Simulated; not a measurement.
# Bi4Cu2CdS9, PBE: a self-consistent calculation at fixed positions

Program: an electronic-structure code (development build), plane waves with its own PAW datasets. The cell is a known structure type with other elements put in, then strained and with its atoms displaced. It was generated, and needn't be a real material.

## Input

Lengths are in Å, energies in eV and positions fractional. Keys for the starting density, mixing and convergence are left out.

```yaml
crystal:
  lattice:
    - [-0.113097, 4.084694, 0.006993]
    - [6.478051, -2.227825, -0.037014]
    - [2.61135, -0.099253, -14.094615]
  atoms:
    - { symbol: Bi, position: [0.784163, 0.480377, 0.880378] }
    - { symbol: Bi, position: [0.249731, 0.487044, 0.14376] }
    - { symbol: Bi, position: [0.296308, 0.662492, 0.568782] }
    - { symbol: Bi, position: [0.608771, 0.263413, 0.425474] }
    - { symbol: Cu, position: [0.048654, 0.060922, 0.691695] }
    - { symbol: Cu, position: [0.950294, 0.942235, 0.332266] }
    - { symbol: Cd, position: [0.033937, 0.971251, 0.018386] }
    - { symbol: S, position: [0.634516, 0.272408, 0.032425] }
    - { symbol: S, position: [0.402207, 0.733066, 0.000566] }
    - { symbol: S, position: [0.00018, 0.173058, 0.854508] }
    - { symbol: S, position: [0.871481, 0.811704, 0.17541] }
    - { symbol: S, position: [0.053695, 0.976052, 0.516731] }
    - { symbol: S, position: [0.662305, 0.418106, 0.599881] }
    - { symbol: S, position: [0.250901, 0.640796, 0.372607] }
    - { symbol: S, position: [0.387365, 0.785597, 0.733495] }
    - { symbol: S, position: [0.573259, 0.17267, 0.255002] }
kpoints:
  mp_grid: { grid: [5, 3, 2], shift: [0.5, 0.5, 0.5] }
magnetization:
  spin_polarized: false
scf:
  occupations: { method: fermi_dirac }
  lower_state_search: "off"
hamiltonian:
  pseudopotentials: { kind: paw }
  xc: pbe
basis:
  ecutwfc: 420
```

## Result

- Free energy: -79209.3992 eV per cell, -4950.5874 eV per atom (its zero depends on the PAW datasets)
- Energy extrapolated to zero smearing: -79209.2292 eV per cell
- Valence electrons: 172
- k-points at the start of the run: 15
- Spin: not polarised

Electrons near each atom are the smooth valence density's integral over a sphere (radii in Å: Bi 1.40, Cu 1.40, Cd 1.40, S 1.32). The spheres may overlap, only waves up to 11 Å⁻¹ are summed, and the values aren't ionic charges.

| Atom | Electrons |
|---|---|
| Bi 1 | 12.74 |
| Bi 2 | 12.71 |
| Bi 3 | 12.78 |
| Bi 4 | 12.66 |
| Cu 5 | 17.99 |
| Cu 6 | 18.11 |
| Cd 7 | 18.89 |
| S 8 | 5.42 |
| S 9 | 5.45 |
| S 10 | 5.22 |
| S 11 | 5.28 |
| S 12 | 5.30 |
| S 13 | 5.33 |
| S 14 | 5.11 |
| S 15 | 5.17 |
| S 16 | 5.21 |

Long-wave Fourier components of the smooth valence density, as its integral over the cell times exp(-iG·r), in electrons:

| h k l | d, Å | Re | Im |
|---|---|---|---|
| 0 0 1 | 14.081 | -0.68 | -4.94 |
| 0 0 2 | 7.040 | 11.0 | -2.68 |
| 0 1 0 | 6.301 | 21.9 | 1.46 |
| 0 1 1 | 6.200 | -0.95 | -2.88 |
| 0 1 -1 | 5.388 | -8.33 | 2.44 |
| 0 1 2 | 5.203 | 1.08 | 6.34 |
| 0 0 3 | 4.694 | 27.3 | -6.75 |
| 0 1 -2 | 4.312 | -16.7 | -0.54 |
| 0 1 3 | 4.154 | 40.2 | -11.7 |
| 1 -1 0 | 3.945 | 27.1 | -6.58 |
| 1 -1 -1 | 3.861 | 6.96 | 1.16 |
| 1 0 0 | 3.820 | 33.2 | -5.72 |
| 1 -1 1 | 3.740 | 6.97 | -3.64 |
| 1 0 1 | 3.738 | 12.6 | 6.67 |

This state isn't known to be the ground state.
